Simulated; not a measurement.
# KZn17O18, r2SCAN: a self-consistent calculation at fixed positions

Program: an electronic-structure code (development build), plane waves with its own PAW datasets. The cell is a crystal's, with a point defect. It was generated, and needn't be a real material.

## Input

Lengths are in Å, energies in eV and positions fractional. Keys for the starting density, mixing and convergence are left out.

```yaml
crystal:
  lattice:
    - [9.86440063, 0.0, 0.0]
    - [-4.93220032, 8.54282154, 0.0]
    - [0.0, 0.0, 5.31033567]
  atoms:
    - { symbol: K, position: [0.111111111, 0.888888889, 0.0] }
    - { symbol: Zn, position: [0.111111111, 0.222222222, 0.0] }
    - { symbol: Zn, position: [0.111111111, 0.555555556, 0.0] }
    - { symbol: Zn, position: [0.444444444, 0.888888889, 0.0] }
    - { symbol: Zn, position: [0.444444444, 0.222222222, 0.0] }
    - { symbol: Zn, position: [0.444444444, 0.555555556, 0.0] }
    - { symbol: Zn, position: [0.777777778, 0.888888889, 0.0] }
    - { symbol: Zn, position: [0.777777778, 0.222222222, 0.0] }
    - { symbol: Zn, position: [0.777777778, 0.555555556, 0.0] }
    - { symbol: Zn, position: [0.222222222, 0.777777778, 0.5] }
    - { symbol: Zn, position: [0.222222222, 0.111111111, 0.5] }
    - { symbol: Zn, position: [0.222222222, 0.444444444, 0.5] }
    - { symbol: Zn, position: [0.555555556, 0.777777778, 0.5] }
    - { symbol: Zn, position: [0.555555556, 0.111111111, 0.5] }
    - { symbol: Zn, position: [0.555555556, 0.444444444, 0.5] }
    - { symbol: Zn, position: [0.888888889, 0.777777778, 0.5] }
    - { symbol: Zn, position: [0.888888889, 0.111111111, 0.5] }
    - { symbol: Zn, position: [0.888888889, 0.444444444, 0.5] }
    - { symbol: O, position: [0.111111111, 0.888888889, 0.395376179], spin: 0.25 }
    - { symbol: O, position: [0.111111111, 0.222222222, 0.379] }
    - { symbol: O, position: [0.111111111, 0.555555556, 0.379] }
    - { symbol: O, position: [0.444444444, 0.888888889, 0.379] }
    - { symbol: O, position: [0.444444444, 0.222222222, 0.379] }
    - { symbol: O, position: [0.444444444, 0.555555556, 0.379] }
    - { symbol: O, position: [0.777777778, 0.888888889, 0.379] }
    - { symbol: O, position: [0.777777778, 0.222222222, 0.379] }
    - { symbol: O, position: [0.777777778, 0.555555556, 0.379] }
    - { symbol: O, position: [0.227043379, 0.772956621, 0.87374976], spin: 0.25 }
    - { symbol: O, position: [0.227043379, 0.120753425, 0.87374976], spin: 0.25 }
    - { symbol: O, position: [0.222222222, 0.444444444, 0.879] }
    - { symbol: O, position: [0.555555556, 0.777777778, 0.879] }
    - { symbol: O, position: [0.555555556, 0.111111111, 0.879] }
    - { symbol: O, position: [0.555555556, 0.444444444, 0.879] }
    - { symbol: O, position: [0.879246575, 0.772956621, 0.87374976], spin: 0.25 }
    - { symbol: O, position: [0.888888889, 0.111111111, 0.879] }
    - { symbol: O, position: [0.888888889, 0.444444444, 0.879] }
kpoints:
  mp_grid: { grid: [2, 2, 4], shift: [0.0, 0.0, 0.0] }
magnetization:
  spin_polarized: true
scf:
  occupations: { method: fermi_dirac, width: 0.0441 }
hamiltonian:
  pseudopotentials: { kind: paw }
  xc: r2scan
basis:
  ecutwfc: 500
```

## Result

- Free energy: -68320.2537 eV per cell, -1897.7848 eV per atom (its zero depends on the PAW datasets)
- Energy extrapolated to zero smearing: -68320.2219 eV per cell
- Valence electrons: 321
- k-points at the start of the run: 6
- Spin: collinear

Electrons near each atom are the smooth valence density's integral over a sphere (radii in Å: K 1.40, Zn 1.40, O 0.95). The spheres may overlap, only waves up to 11 Å⁻¹ are summed, and the values aren't ionic charges. The spin moments are the program's own, from other spheres that don't overlap.

| Atom | Electrons | Spin moment, μB |
|---|---|---|
| K 1 | 8.57 | 0.05 |
| Zn 2 | 11.65 | 0.01 |
| Zn 3 | 11.65 | 0.01 |
| Zn 4 | 11.65 | 0.01 |
| Zn 5 | 11.65 | 0.01 |
| Zn 6 | 11.60 | 0.01 |
| Zn 7 | 11.65 | 0.01 |
| Zn 8 | 11.61 | 0.00 |
| Zn 9 | 11.65 | 0.01 |
| Zn 10 | 11.67 | 0.02 |
| Zn 11 | 11.67 | 0.02 |
| Zn 12 | 11.61 | 0.00 |
| Zn 13 | 11.61 | 0.00 |
| Zn 14 | 11.61 | 0.00 |
| Zn 15 | 11.61 | 0.00 |
| Zn 16 | 11.67 | 0.02 |
| Zn 17 | 11.61 | 0.00 |
| Zn 18 | 11.61 | 0.00 |
| O 19 | 5.72 | 0.11 |
| O 20 | 5.72 | 0.01 |
| O 21 | 5.72 | 0.01 |
| O 22 | 5.72 | 0.01 |
| O 23 | 5.72 | 0.01 |
| O 24 | 5.72 | 0.00 |
| O 25 | 5.72 | 0.01 |
| O 26 | 5.72 | 0.00 |
| O 27 | 5.72 | 0.01 |
| O 28 | 5.71 | 0.16 |
| O 29 | 5.71 | 0.16 |
| O 30 | 5.71 | 0.04 |
| O 31 | 5.71 | 0.04 |
| O 32 | 5.72 | 0.00 |
| O 33 | 5.71 | 0.04 |
| O 34 | 5.71 | 0.16 |
| O 35 | 5.72 | 0.00 |
| O 36 | 5.72 | 0.00 |

Long-wave Fourier components of the smooth valence density, as its integral over the cell times exp(-iG·r), in electrons:

| h k l | d, Å | Re | Im |
|---|---|---|---|
| 1 0 0 | 8.543 | -2.90 | 2.14 |
| 1 -1 0 | 8.543 | -0.40 | 3.58 |
| 0 1 0 | 8.543 | -2.90 | -2.14 |
| 0 0 1 | 5.310 | -3.87 | 0.87 |
| 2 -1 0 | 4.932 | 1.97 | 3.41 |
| 1 1 0 | 4.932 | -3.93 | 0.00 |
| 1 -2 0 | 4.932 | 1.97 | 3.41 |
| 0 1 1 | 4.510 | -3.52 | -2.46 |
| 0 1 -1 | 4.510 | -2.88 | -2.63 |
| 1 0 1 | 4.510 | -2.88 | 2.63 |
| 1 0 -1 | 4.510 | -3.52 | 2.46 |
| 1 -1 1 | 4.510 | -0.37 | 4.28 |
| 1 -1 -1 | 4.510 | -0.84 | 3.81 |
| 2 0 0 | 4.271 | -1.44 | 3.77 |

This state isn't known to be the ground state.
